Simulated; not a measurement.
# O6Se2Ag6N2, r2SCAN: a self-consistent calculation at fixed positions

Program: an electronic-structure code (development build), plane waves with its own PAW datasets. The cell is strained, with displaced atoms. It was generated, and needn't be a real material.

## Input

Lengths are in Å, energies in eV and positions fractional. Keys for the starting density, mixing and convergence are left out.

```yaml
crystal:
  lattice:
    - [4.245815, 2.376932, 3.625831]
    - [-4.367078, 2.581455, 3.629382]
    - [0.116491, -5.144645, 3.747634]
  atoms:
    - { symbol: O, position: [0.19481, 0.125406, 0.833316] }
    - { symbol: O, position: [0.815625, 0.168518, 0.146035] }
    - { symbol: O, position: [0.145932, 0.831234, 0.189428] }
    - { symbol: O, position: [0.307038, 0.628999, 0.698658] }
    - { symbol: O, position: [0.637522, 0.664246, 0.342454] }
    - { symbol: O, position: [0.675034, 0.332094, 0.622324] }
    - { symbol: Se, position: [0.975283, 0.005734, 0.975315] }
    - { symbol: Se, position: [0.4932, 0.516395, 0.49764] }
    - { symbol: Ag, position: [0.020368, 0.856323, 0.497369] }
    - { symbol: Ag, position: [0.511038, 0.009176, 0.855664] }
    - { symbol: Ag, position: [0.822887, 0.521046, 0.988068] }
    - { symbol: Ag, position: [0.022629, 0.345077, 0.492849] }
    - { symbol: Ag, position: [0.297162, 0.494334, 0.02348] }
    - { symbol: Ag, position: [0.506933, 0.044601, 0.328764] }
    - { symbol: "N", position: [0.832683, 0.852663, 0.883692] }
    - { symbol: "N", position: [0.36842, 0.355575, 0.343814] }
kpoints:
  mp_grid: { grid: [3, 3, 3], shift: [0.5, 0.0, 0.0] }
magnetization:
  spin_polarized: false
scf:
  occupations: { method: fermi_dirac, width: 0.1199 }
  lower_state_search: "off"
hamiltonian:
  pseudopotentials: { kind: paw }
  xc: r2scan
basis:
  ecutwfc: 500
```

## Result

- Free energy: -60742.3123 eV per cell, -3796.3945 eV per atom (its zero depends on the PAW datasets)
- Energy extrapolated to zero smearing: -60742.2987 eV per cell
- Valence electrons: 192
- k-points at the start of the run: 14
- Spin: not polarised

Electrons near each atom are the smooth valence density's integral over a sphere (radii in Å: O 0.95, Se 1.40, Ag 1.40, N 1.02). The spheres may overlap, only waves up to 11 Å⁻¹ are summed, and the values aren't ionic charges.

| Atom | Electrons |
|---|---|
| O 1 | 5.70 |
| O 2 | 5.69 |
| O 3 | 5.55 |
| O 4 | 5.63 |
| O 5 | 5.83 |
| O 6 | 5.65 |
| Se 7 | 17.54 |
| Se 8 | 17.60 |
| Ag 9 | 17.95 |
| Ag 10 | 18.06 |
| Ag 11 | 17.91 |
| Ag 12 | 17.94 |
| Ag 13 | 17.93 |
| Ag 14 | 17.99 |
| N 15 | 5.65 |
| N 16 | 5.18 |

Long-wave Fourier components of the smooth valence density, as its integral over the cell times exp(-iG·r), in electrons:

| h k l | d, Å | Re | Im |
|---|---|---|---|
| 0 0 1 | 6.359 | 2.31 | -3.03 |
| 0 1 0 | 6.236 | 0.38 | -3.76 |
| 1 0 0 | 6.060 | 0.73 | -2.14 |
| 1 0 1 | 4.496 | 5.33 | 9.63 |
| 0 1 -1 | 4.465 | 9.94 | 0.76 |
| 0 1 1 | 4.440 | 7.02 | 5.27 |
| 1 1 0 | 4.391 | 5.57 | 10.7 |
| 1 -1 0 | 4.303 | 3.75 | -0.10 |
| 1 0 -1 | 4.285 | 5.35 | 1.64 |
| 1 1 1 | 3.666 | -3.42 | 4.19 |
| 1 -1 1 | 3.628 | -3.63 | 3.91 |
| 1 1 -1 | 3.562 | -13.4 | 4.60 |
| 1 -1 -1 | 3.502 | -2.45 | 1.71 |
| 0 0 2 | 3.179 | 49.7 | 27.3 |

This state isn't known to be the ground state.
